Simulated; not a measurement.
# IrH4, PBE: a self-consistent calculation at fixed positions

Program: an electronic-structure code (development build), plane waves with its own PAW datasets. The system is an isolated atom, molecule or cluster in a periodic box.

## Input

Lengths are in Å, energies in eV and positions fractional. Keys for the starting density, mixing and convergence are left out.

```yaml
crystal:
  lattice:
    - [12.694578, 0.0, 0.0]
    - [0.0, 12.709523, 0.0]
    - [0.0, 0.0, 12.418081]
  atoms:
    - { symbol: Ir, position: [0.501568746, 0.533790621, 0.468020284] }
    - { symbol: H, position: [0.39550749, 0.560288916, 0.40431373] }
    - { symbol: H, position: [0.498306388, 0.556141132, 0.59568627] }
    - { symbol: H, position: [0.60449251, 0.604957585, 0.414553788] }
    - { symbol: H, position: [0.526351954, 0.395042415, 0.447062987] }
kpoints:
  mp_grid: { grid: [1, 1, 1], shift: [0.0, 0.0, 0.0] }
magnetization:
  spin_polarized: false
scf:
  occupations: { method: gaussian, width: 0.0296 }
  lower_state_search: "off"
hamiltonian:
  pseudopotentials: { kind: paw }
  xc: pbe
basis:
  ecutwfc: 420
```

## Result

- Free energy: -11993.7757 eV per cell, -2398.7551 eV per atom (its zero depends on the PAW datasets)
- Energy extrapolated to zero smearing: -11993.7671 eV per cell
- Valence electrons: 21
- k-points at the start of the run: 1
- Spin: not polarised

Electrons near each atom are the smooth valence density's integral over a sphere (radii in Å: Ir 1.40, H 0.66). The spheres may overlap, only waves up to 11 Å⁻¹ are summed, and the values aren't ionic charges.

| Atom | Electrons |
|---|---|
| Ir 1 | 15.97 |
| H 2 | 0.69 |
| H 3 | 0.68 |
| H 4 | 0.62 |
| H 5 | 0.58 |

Long-wave Fourier components of the smooth valence density, as its integral over the cell times exp(-iG·r), in electrons:

| h k l | d, Å | Re | Im |
|---|---|---|---|
| 0 1 0 | 12.710 | -19.4 | 4.14 |
| 1 0 0 | 12.695 | -19.9 | 0.33 |
| 0 0 1 | 12.418 | -19.4 | -4.09 |
| 1 1 0 | 8.982 | 18.3 | -4.01 |
| 1 -1 0 | 8.982 | 18.5 | 3.64 |
| 0 1 1 | 8.882 | 18.7 | -0.06 |
| 0 1 -1 | 8.882 | 17.2 | -7.50 |
| 1 0 1 | 8.877 | 18.5 | 3.43 |
| 1 0 -1 | 8.877 | 18.4 | -4.07 |
| 1 1 1 | 7.278 | -17.7 | 0.33 |
| 1 1 -1 | 7.278 | -16.4 | 7.08 |
| 1 -1 1 | 7.278 | -16.6 | -6.77 |
| 1 -1 -1 | 7.278 | -17.9 | 0.16 |
| 0 2 0 | 6.355 | 15.2 | -7.28 |

This state isn't known to be the ground state.
